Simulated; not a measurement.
# Si8Tb8, r2SCAN: a self-consistent calculation at fixed positions

Program: an electronic-structure code (development build), plane waves with its own PAW datasets. The cell is a known structure type with other elements put in, then strained and with its atoms displaced. It was generated, and needn't be a real material.

## Input

Lengths are in Å, energies in eV and positions fractional. Keys for the starting density, mixing and convergence are left out.

```yaml
crystal:
  lattice:
    - [0.058318, 0.059534, 6.481413]
    - [5.644816, -5.511671, 3.23968]
    - [5.501835, 5.427008, -3.141233]
  atoms:
    - { symbol: Si, position: [0.549228, 0.188657, 0.05989] }
    - { symbol: Si, position: [0.223134, 0.445836, 0.161587] }
    - { symbol: Si, position: [0.135891, 0.339187, 0.437082] }
    - { symbol: Si, position: [0.993916, 0.05496, 0.327878] }
    - { symbol: Si, position: [0.431456, 0.855879, 0.939512] }
    - { symbol: Si, position: [0.781525, 0.564231, 0.841373] }
    - { symbol: Si, position: [0.911058, 0.645002, 0.580122] }
    - { symbol: Si, position: [0.979209, 0.940023, 0.636595] }
    - { symbol: Tb, position: [0.984522, 0.191479, 0.975691] }
    - { symbol: Tb, position: [0.684317, 0.524664, 0.242066] }
    - { symbol: Tb, position: [0.711794, 0.26898, 0.565673] }
    - { symbol: Tb, position: [0.469789, 0.986558, 0.29944] }
    - { symbol: Tb, position: [0.080696, 0.82164, 0.042587] }
    - { symbol: Tb, position: [0.31018, 0.468769, 0.781173] }
    - { symbol: Tb, position: [0.303095, 0.69769, 0.434029] }
    - { symbol: Tb, position: [0.500078, 0.040954, 0.70424] }
kpoints:
  mp_grid: { grid: [3, 3, 3], shift: [0.5, 0.0, 0.0] }
magnetization:
  spin_polarized: false
scf:
  occupations: { method: fermi_dirac }
  lower_state_search: standard
hamiltonian:
  pseudopotentials: { kind: paw }
  xc: r2scan
basis:
  ecutwfc: 500
```

## Result

- Free energy: -84725.4896 eV per cell, -5295.3431 eV per atom (its zero depends on the PAW datasets)
- Energy extrapolated to zero smearing: -84724.9457 eV per cell
- Valence electrons: 184
- k-points at the start of the run: 14
- Spin: not polarised

Electrons near each atom are the smooth valence density's integral over a sphere (radii in Å: Si 1.40, Tb 1.40). The spheres may overlap, only waves up to 11 Å⁻¹ are summed, and the values aren't ionic charges.

| Atom | Electrons |
|---|---|
| Si 1 | 3.10 |
| Si 2 | 3.09 |
| Si 3 | 3.19 |
| Si 4 | 3.13 |
| Si 5 | 3.08 |
| Si 6 | 2.95 |
| Si 7 | 3.26 |
| Si 8 | 3.16 |
| Tb 9 | 16.85 |
| Tb 10 | 16.85 |
| Tb 11 | 16.88 |
| Tb 12 | 16.85 |
| Tb 13 | 16.90 |
| Tb 14 | 16.92 |
| Tb 15 | 16.85 |
| Tb 16 | 16.83 |

Long-wave Fourier components of the smooth valence density, as its integral over the cell times exp(-iG·r), in electrons:

| h k l | d, Å | Re | Im |
|---|---|---|---|
| 0 1 0 | 7.889 | 5.58 | -5.40 |
| 0 0 1 | 7.767 | -3.84 | -2.27 |
| 1 1 0 | 5.646 | 24.2 | -1.97 |
| 1 0 0 | 5.628 | -17.6 | -9.61 |
| 0 1 1 | 5.572 | 27.8 | -0.02 |
| 1 0 -1 | 5.558 | 28.0 | -7.26 |
| 1 1 -1 | 5.538 | 31.5 | -0.43 |
| 0 1 -1 | 5.498 | -16.7 | -0.23 |
| 1 1 1 | 3.975 | -28.0 | -8.74 |
| 1 2 0 | 3.974 | -31.7 | 3.92 |
| 1 -1 0 | 3.956 | -31.5 | -2.26 |
| 1 0 1 | 3.955 | 37.4 | -6.85 |
| 1 -1 -1 | 3.945 | 46.0 | -0.57 |
| 0 2 0 | 3.944 | 11.1 | -6.71 |

This state isn't known to be the ground state.
